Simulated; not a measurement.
# O3PbTi, r2SCAN +U with spin-orbit coupling: a self-consistent calculation at fixed positions

Program: an electronic-structure code (development build), plane waves with its own PAW datasets. The cell is strained, with displaced atoms. It was generated, and needn't be a real material.

## Input

Lengths are in Å, energies in eV and positions fractional. Keys for the starting density, mixing and convergence are left out.

```yaml
crystal:
  lattice:
    - [4.01620915, 0.00539239, 0.09919028]
    - [0.00539239, 3.97574668, -0.00726084]
    - [0.10505699, -0.00769029, 4.28857664]
  atoms:
    - { symbol: O, position: [0.49981975, 0.99634333, 0.61769007] }
    - { symbol: O, position: [0.00019098, 0.49760224, 0.61440138] }
    - { symbol: O, position: [0.49852562, 0.50343818, 0.13393442] }
    - { symbol: Pb, position: [0.9962297, 0.99885563, 0.99980321] }
    - { symbol: Ti, position: [0.50368496, 0.51073625, 0.53289316], spin: 1, spin_axis: [0.02449, -0.00179, 0.9997] }
kpoints:
  mp_grid: { grid: [5, 5, 4], shift: [0.5, 0.5, 0.5] }
magnetization:
  noncollinear: true
  spin_orbit: true
scf:
  occupations: { method: fermi_dirac }
hamiltonian:
  pseudopotentials: { kind: paw_fr }
  xc: r2scan
  hubbard:
    projectors: all-electron-ortho-atomic
    sites: [{ species: Ti, l: d, u_eff: 3.79 }]
basis:
  ecutwfc: 500
```

## Result

- Free energy: -16097.9448 eV per cell, -3219.5890 eV per atom (its zero depends on the PAW datasets)
- Energy extrapolated to zero smearing: -16097.9448 eV per cell
- Valence electrons: 44
- k-points at the start of the run: 100
- Spin: spinor wavefunctions, with every site's spin moment under 0.01 μB

Electrons near each atom are the smooth valence density's integral over a sphere (radii in Å: O 0.95, Pb 1.40, Ti 1.40). The spheres may overlap, only waves up to 11 Å⁻¹ are summed, and the values aren't ionic charges.

| Atom | Electrons |
|---|---|
| O 1 | 5.72 |
| O 2 | 5.71 |
| O 3 | 5.75 |
| Pb 4 | 11.78 |
| Ti 5 | 11.81 |

Eigenvalues of the Hubbard occupation matrices (spin and orbital together):

- Ti 5 3d: 0.12 0.12 0.18 0.18 0.19 0.19 0.26 0.26 0.30 0.30

Long-wave Fourier components of the smooth valence density, as the integral over the cell of the density times exp(-iG·r), in electrons:

| h k l | d, Å | Re | Im |
|---|---|---|---|
| 0 0 1 | 4.285 | -3.23 | 4.88 |
| 1 0 0 | 4.013 | -4.26 | 0.36 |
| 0 1 0 | 3.976 | -4.24 | 0.80 |
| 1 0 1 | 3.003 | 11.2 | 1.88 |
| 0 1 -1 | 2.920 | 11.2 | -2.35 |
| 0 1 1 | 2.909 | 11.0 | 1.60 |
| 1 0 -1 | 2.860 | 10.8 | -1.81 |
| 1 1 0 | 2.828 | 9.34 | -0.63 |
| 1 -1 0 | 2.820 | 9.33 | 0.73 |
| 1 -1 1 | 2.397 | 8.12 | -6.95 |
| 1 1 1 | 2.396 | 8.38 | -5.98 |
| 1 1 -1 | 2.326 | 7.69 | 7.29 |
| 1 -1 -1 | 2.317 | 7.86 | 6.31 |
| 0 0 2 | 2.142 | 9.87 | -12.1 |

This state isn't known to be the ground state.
